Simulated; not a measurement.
# WTe, r2SCAN: a self-consistent calculation at fixed positions

Program: an electronic-structure code (development build), plane waves with its own PAW datasets. The cell is a known structure type with other elements put in, at an estimated volume. It was generated, and needn't be a real material.

## Input

Lengths are in Å, energies in eV and positions fractional. Keys for the starting density, mixing and convergence are left out.

```yaml
crystal:
  lattice:
    - [0.0, 2.79692093, 2.79692093]
    - [2.79692093, 0.0, 2.79692093]
    - [2.79692093, 2.79692093, 0.0]
  atoms:
    - { symbol: W, position: [0.5, 0.5, 0.5] }
    - { symbol: Te, position: [0.0, 0.0, 0.0] }
kpoints:
  mp_grid: { grid: [6, 6, 6], shift: [0.0, 0.0, 0.0] }
magnetization:
  spin_polarized: false
scf:
  occupations: { method: fermi_dirac }
  lower_state_search: "off"
hamiltonian:
  pseudopotentials: { kind: paw }
  xc: r2scan
basis:
  ecutwfc: 500
```

## Result

- Free energy: -17388.9773 eV per cell, -8694.4887 eV per atom (its zero depends on the PAW datasets)
- Energy extrapolated to zero smearing: -17388.9055 eV per cell
- Valence electrons: 30
- k-points at the start of the run: 16
- Spin: not polarised

Electrons near each atom are the smooth valence density's integral over a sphere (radii in Å: W 1.40, Te 1.40). The spheres may overlap, only waves up to 11 Å⁻¹ are summed, and the values aren't ionic charges.

| Atom | Electrons |
|---|---|
| W 1 | 12.36 |
| Te 2 | 14.36 |

Long-wave Fourier components of the smooth valence density, as its integral over the cell times exp(-iG·r), in electrons:

| h k l | d, Å | Re | Im |
|---|---|---|---|
| 0 0 1 | 3.230 | 2.00 | 0.00 |
| 0 1 0 | 3.230 | 2.00 | 0.00 |
| 1 0 0 | 3.230 | 2.00 | 0.00 |
| 1 1 1 | 3.230 | 2.00 | 0.00 |
| 0 1 1 | 2.797 | 15.5 | 0.00 |
| 1 0 1 | 2.797 | 15.5 | 0.00 |
| 1 1 0 | 2.797 | 15.5 | 0.00 |
| 1 2 1 | 1.978 | 9.73 | 0.00 |
| 2 1 1 | 1.978 | 9.73 | 0.00 |
| 0 1 -1 | 1.978 | 9.73 | 0.00 |
| 1 0 -1 | 1.978 | 9.73 | 0.00 |
| 1 1 2 | 1.978 | 9.73 | 0.00 |
| 1 -1 0 | 1.978 | 9.73 | 0.00 |
| 0 1 2 | 1.687 | 1.99 | 0.00 |

This state isn't known to be the ground state.
